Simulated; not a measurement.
# Mg3ZnGe4Ba2, r2SCAN: a self-consistent calculation at fixed positions

Program: an electronic-structure code (development build), plane waves with its own PAW datasets. The cell is a crystal's, with a point defect. It was generated, and needn't be a real material.

## Input

Lengths are in Å, energies in eV and positions fractional. Keys for the starting density, mixing and convergence are left out.

```yaml
crystal:
  lattice:
    - [-2.289769, 2.280632, 5.602848]
    - [4.632849, -0.019136, 0.029861]
    - [2.251497, 6.796213, -5.599793]
  atoms:
    - { symbol: Mg, position: [0.108435, 0.234995, 0.629577] }
    - { symbol: Zn, position: [0.618937, 0.23252, 0.12682] }
    - { symbol: Mg, position: [0.404445, 0.776131, 0.872754] }
    - { symbol: Mg, position: [0.874212, 0.758641, 0.374551] }
    - { symbol: Ge, position: [0.060643, 0.34701, 0.295631] }
    - { symbol: Ge, position: [0.591897, 0.404116, 0.798615] }
    - { symbol: Ge, position: [0.419498, 0.55837, 0.189524] }
    - { symbol: Ge, position: [0.898967, 0.629826, 0.690871] }
    - { symbol: Ba, position: [0.008102, 0.029292, 0.993213] }
    - { symbol: Ba, position: [0.462933, 0.970527, 0.47728] }
kpoints:
  mp_grid: { grid: [3, 4, 2], shift: [0.0, 0.5, 0.0] }
magnetization:
  spin_polarized: false
scf:
  occupations: { method: fermi_dirac }
  lower_state_search: "off"
hamiltonian:
  pseudopotentials: { kind: paw }
  xc: r2scan
basis:
  ecutwfc: 500
```

## Result

- Free energy: -38250.0429 eV per cell, -3825.0043 eV per atom (its zero depends on the PAW datasets)
- Energy extrapolated to zero smearing: -38250.0028 eV per cell
- Valence electrons: 118
- k-points at the start of the run: 12
- Spin: not polarised

Electrons near each atom are the smooth valence density's integral over a sphere (radii in Å: Mg 1.40, Zn 1.40, Ge 1.40, Ba 1.40). The spheres may overlap, only waves up to 11 Å⁻¹ are summed, and the values aren't ionic charges.

| Atom | Electrons |
|---|---|
| Mg 1 | 8.94 |
| Zn 2 | 11.17 |
| Mg 3 | 8.92 |
| Mg 4 | 9.00 |
| Ge 5 | 13.04 |
| Ge 6 | 13.05 |
| Ge 7 | 13.00 |
| Ge 8 | 13.09 |
| Ba 9 | 7.41 |
| Ba 10 | 7.40 |

Long-wave Fourier components of the smooth valence density, as its integral over the cell times exp(-iG·r), in electrons:

| h k l | d, Å | Re | Im |
|---|---|---|---|
| 0 0 1 | 8.414 | 1.83 | -2.09 |
| 1 0 0 | 5.779 | -1.62 | 4.56 |
| 1 0 -1 | 5.617 | -13.4 | 0.01 |
| 0 1 0 | 4.302 | -20.1 | -5.25 |
| 1 -1 -1 | 4.263 | -23.8 | 0.75 |
| 1 0 1 | 4.209 | -26.0 | 0.92 |
| 0 0 2 | 4.207 | -25.9 | -2.55 |
| 1 -1 0 | 4.064 | 6.33 | -1.73 |
| 0 1 1 | 4.053 | -8.81 | -4.35 |
| 1 0 -2 | 4.026 | -0.60 | -3.52 |
| 0 1 -1 | 3.641 | 6.16 | -3.65 |
| 1 -1 -2 | 3.587 | -2.68 | 2.98 |
| 1 -1 1 | 3.256 | 16.5 | 1.50 |
| 0 1 2 | 3.228 | 15.4 | 8.53 |

This state isn't known to be the ground state.
